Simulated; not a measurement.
# Y2C2Cl2, a composed functional: a self-consistent calculation at fixed positions

Program: an electronic-structure code (development build), plane waves with its own PAW datasets. The cell is a known structure type with other elements put in, then strained and with its atoms displaced. It was generated, and needn't be a real material.

## Input

Lengths are in Å, energies in eV and positions fractional. Keys for the starting density, mixing and convergence are left out.

```yaml
crystal:
  lattice:
    - [3.935774, 0.028855, 0.008772]
    - [0.028855, 3.983693, 0.001411]
    - [0.014826, 0.002385, 6.688026]
  atoms:
    - { symbol: "Y", position: [0.990154, 0.505583, 0.205157] }
    - { symbol: "Y", position: [0.538664, 0.001964, 0.846845] }
    - { symbol: C, position: [0.00375, 0.988494, 0.992644] }
    - { symbol: C, position: [0.480734, 0.470463, 0.97544] }
    - { symbol: Cl, position: [0.047252, 0.51537, 0.652352] }
    - { symbol: Cl, position: [0.556979, 0.043348, 0.33669] }
kpoints:
  mp_grid: { grid: [5, 5, 3], shift: [0.0, 0.0, 0.5] }
magnetization:
  spin_polarized: false
scf:
  occupations: { method: gaussian, width: 0.0758 }
  lower_state_search: "off"
hamiltonian:
  pseudopotentials: { kind: paw }
  xc:
    exchange: { pbe: { weight: 1.0, kappa: 0.591, mu: 0.1398 } }
    correlation: { pbe: { weight: 1.0, beta: 0.0526 } }
basis:
  ecutwfc: 420
```

## Result

- Free energy: -10221.8793 eV per cell, -1703.6466 eV per atom (its zero depends on the PAW datasets)
- Energy extrapolated to zero smearing: -10221.8743 eV per cell
- Valence electrons: 44
- k-points at the start of the run: 38
- Spin: not polarised

Electrons near each atom are the smooth valence density's integral over a sphere (radii in Å: Y 1.40, C 1.06, Cl 1.28). The spheres may overlap, only waves up to 11 Å⁻¹ are summed, and the values aren't ionic charges.

| Atom | Electrons |
|---|---|
| Y 1 | 8.95 |
| Y 2 | 9.49 |
| C 3 | 3.61 |
| C 4 | 3.58 |
| Cl 5 | 6.20 |
| Cl 6 | 6.25 |

Long-wave Fourier components of the smooth valence density, as the integral over the cell of the density times exp(-iG·r), in electrons:

| h k l | d, Å | Re | Im |
|---|---|---|---|
| 0 0 1 | 6.688 | 8.42 | -0.69 |
| 0 1 0 | 3.983 | -0.01 | -1.02 |
| 1 0 0 | 3.935 | 0.27 | 1.95 |
| 0 1 1 | 3.423 | 1.29 | 3.76 |
| 0 1 -1 | 3.421 | 3.21 | -3.61 |
| 1 0 1 | 3.398 | -0.50 | -3.79 |
| 1 0 -1 | 3.385 | -3.39 | 4.85 |
| 0 0 2 | 3.344 | -4.93 | 3.23 |
| 1 1 0 | 2.820 | -10.9 | 4.97 |
| 1 -1 0 | 2.779 | -11.3 | 1.16 |
| 1 1 1 | 2.602 | 2.19 | 0.76 |
| 1 1 -1 | 2.595 | 3.31 | -1.06 |
| 1 -1 1 | 2.569 | 1.71 | 0.92 |
| 1 -1 -1 | 2.564 | 4.51 | -1.51 |

This state isn't known to be the ground state.
